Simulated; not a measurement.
# Au2InYb, PBE: a self-consistent calculation at fixed positions

Program: an electronic-structure code (development build), plane waves with its own PAW datasets. The cell matches entry 1510437 of the Crystallography Open Database, at 1.039 times its volume per atom.

## Input

Lengths are in Å, energies in eV and positions fractional. Keys for the starting density, mixing and convergence are left out.

```yaml
crystal:
  lattice:
    - [0.0, 3.474507, 3.474507]
    - [3.474507, 0.0, 3.474507]
    - [3.474507, 3.474507, 0.0]
  atoms:
    - { symbol: Au, position: [0.25, 0.25, 0.25] }
    - { symbol: Au, position: [0.75, 0.75, 0.75] }
    - { symbol: In, position: [0.0, 0.0, 0.0] }
    - { symbol: Yb, position: [0.5, 0.5, 0.5] }
kpoints:
  mp_grid: { grid: [5, 5, 5], shift: [0.0, 0.0, 0.0] }
magnetization:
  spin_polarized: false
scf:
  occupations: { method: fermi_dirac }
  lower_state_search: "off"
hamiltonian:
  pseudopotentials: { kind: paw }
  xc: pbe
basis:
  ecutwfc: 420
```

## Result

- Free energy: -45694.0842 eV per cell, -11423.5211 eV per atom (its zero depends on the PAW datasets)
- Energy extrapolated to zero smearing: -45694.0160 eV per cell
- Valence electrons: 75
- k-points at the start of the run: 10
- Spin: not polarised

Electrons near each atom are the smooth valence density's integral over a sphere (radii in Å: Au 1.40, In 1.40, Yb 1.40). The spheres may overlap, only waves up to 11 Å⁻¹ are summed, and the values aren't ionic charges.

| Atom | Electrons |
|---|---|
| Au 1 | 17.86 |
| Au 2 | 17.86 |
| In 3 | 11.44 |
| Yb 4 | 22.09 |

Long-wave Fourier components of the smooth valence density, as the integral over the cell of the density times exp(-iG·r), in electrons:

| h k l | d, Å | Re | Im |
|---|---|---|---|
| 0 0 1 | 4.012 | -9.63 | 0.00 |
| 0 1 0 | 4.012 | -9.63 | 0.00 |
| 1 0 0 | 4.012 | -9.63 | 0.00 |
| 1 1 1 | 4.012 | -9.63 | 0.00 |
| 0 1 1 | 3.474 | -0.07 | 0.00 |
| 1 0 1 | 3.474 | -0.07 | 0.00 |
| 1 1 0 | 3.474 | -0.07 | 0.00 |
| 0 1 -1 | 2.457 | 39.5 | 0.00 |
| 1 0 -1 | 2.457 | 39.5 | 0.00 |
| 1 1 2 | 2.457 | 39.5 | 0.00 |
| 1 2 1 | 2.457 | 39.5 | 0.00 |
| 1 -1 0 | 2.457 | 39.5 | 0.00 |
| 2 1 1 | 2.457 | 39.5 | 0.00 |
| 0 1 2 | 2.095 | -7.43 | 0.00 |

This state isn't known to be the ground state.
